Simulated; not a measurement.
# Cu5Ni5Sb10, PBE: a self-consistent calculation at fixed positions

Program: an electronic-structure code (development build), plane waves with its own PAW datasets. The cell is a slab in vacuum. It was generated, and needn't be a real material.

## Input

Lengths are in Å, energies in eV and positions fractional. Keys for the starting density, mixing and convergence are left out.

```yaml
crystal:
  lattice:
    - [6.758255, 0.0, 0.0]
    - [-1.325397, -3.876872, 0.0]
    - [0.0, 0.0, 26.374873]
  atoms:
    - { symbol: Cu, position: [0.220701, 0.767895, 0.077931] }
    - { symbol: Cu, position: [0.538154, 0.450549, 0.187563] }
    - { symbol: Cu, position: [0.854044, 0.114447, 0.297496] }
    - { symbol: Cu, position: [0.162501, 0.799607, 0.403216] }
    - { symbol: Cu, position: [0.477308, 0.46735, 0.51563] }
    - { symbol: Ni, position: [0.571046, 0.93312, 0.023596] }
    - { symbol: Ni, position: [0.874939, 0.608879, 0.13179] }
    - { symbol: Ni, position: [0.19685, 0.280885, 0.24267] }
    - { symbol: Ni, position: [0.500635, 0.947181, 0.35088] }
    - { symbol: Ni, position: [0.816446, 0.627106, 0.460394] }
    - { symbol: Sb, position: [0.524762, 0.410449, 0.086584] }
    - { symbol: Sb, position: [0.824671, 0.091412, 0.193771] }
    - { symbol: Sb, position: [0.141681, 0.764684, 0.305611] }
    - { symbol: Sb, position: [0.449965, 0.443593, 0.411499] }
    - { symbol: Sb, position: [0.758778, 0.112857, 0.52229] }
    - { symbol: Sb, position: [0.935298, 0.113918, 0.072653] }
    - { symbol: Sb, position: [0.238453, 0.79053, 0.182192] }
    - { symbol: Sb, position: [0.559759, 0.482195, 0.289341] }
    - { symbol: Sb, position: [0.871309, 0.152254, 0.397832] }
    - { symbol: Sb, position: [0.181919, 0.815329, 0.509369] }
kpoints:
  mp_grid: { grid: [3, 5, 1], shift: [0.0, 0.0, 0.0] }
magnetization:
  spin_polarized: false
scf:
  occupations: { method: fermi_dirac }
  lower_state_search: "off"
hamiltonian:
  pseudopotentials: { kind: paw }
  xc: pbe
basis:
  ecutwfc: 420
```

## Result

- Free energy: -127168.7261 eV per cell, -6358.4363 eV per atom (its zero depends on the PAW datasets)
- Energy extrapolated to zero smearing: -127168.5589 eV per cell
- Valence electrons: 335
- k-points at the start of the run: 8
- Spin: not polarised

Electrons near each atom are the smooth valence density's integral over a sphere (radii in Å: Cu 1.40, Ni 1.38, Sb 1.40). The spheres may overlap, only waves up to 11 Å⁻¹ are summed, and the values aren't ionic charges.

| Atom | Electrons |
|---|---|
| Cu 1 | 18.45 |
| Cu 2 | 18.62 |
| Cu 3 | 18.60 |
| Cu 4 | 18.63 |
| Cu 5 | 18.42 |
| Ni 6 | 17.30 |
| Ni 7 | 17.91 |
| Ni 8 | 17.83 |
| Ni 9 | 17.87 |
| Ni 10 | 17.77 |
| Sb 11 | 13.12 |
| Sb 12 | 13.10 |
| Sb 13 | 13.15 |
| Sb 14 | 13.10 |
| Sb 15 | 13.03 |
| Sb 16 | 13.11 |
| Sb 17 | 13.10 |
| Sb 18 | 13.13 |
| Sb 19 | 13.11 |
| Sb 20 | 12.95 |

Long-wave Fourier components of the smooth valence density, as the integral over the cell of the density times exp(-iG·r), in electrons:

| h k l | d, Å | Re | Im |
|---|---|---|---|
| 0 0 1 | 26.375 | -38.8 | -190 |
| 0 0 2 | 13.187 | 24.6 | -10.7 |
| 0 0 3 | 8.792 | -32.7 | -48.7 |
| 0 0 4 | 6.594 | 15.9 | -23.4 |
| 1 0 0 | 6.395 | -14.4 | 8.86 |
| 1 0 1 | 6.215 | -2.30 | -3.76 |
| 1 0 -1 | 6.215 | 0.74 | 1.11 |
| 1 0 2 | 5.754 | -11.0 | 12.4 |
| 1 0 -2 | 5.754 | -18.8 | 11.0 |
| 0 0 5 | 5.275 | -28.3 | -11.2 |
| 1 0 3 | 5.171 | -5.50 | -14.3 |
| 1 0 -3 | 5.171 | -10.9 | -0.43 |
| 1 0 4 | 4.590 | -17.6 | 13.8 |
| 1 0 -4 | 4.590 | -13.5 | -5.83 |

This state isn't known to be the ground state. Spin polarisation was switched off, and a magnetic state may lie much lower.
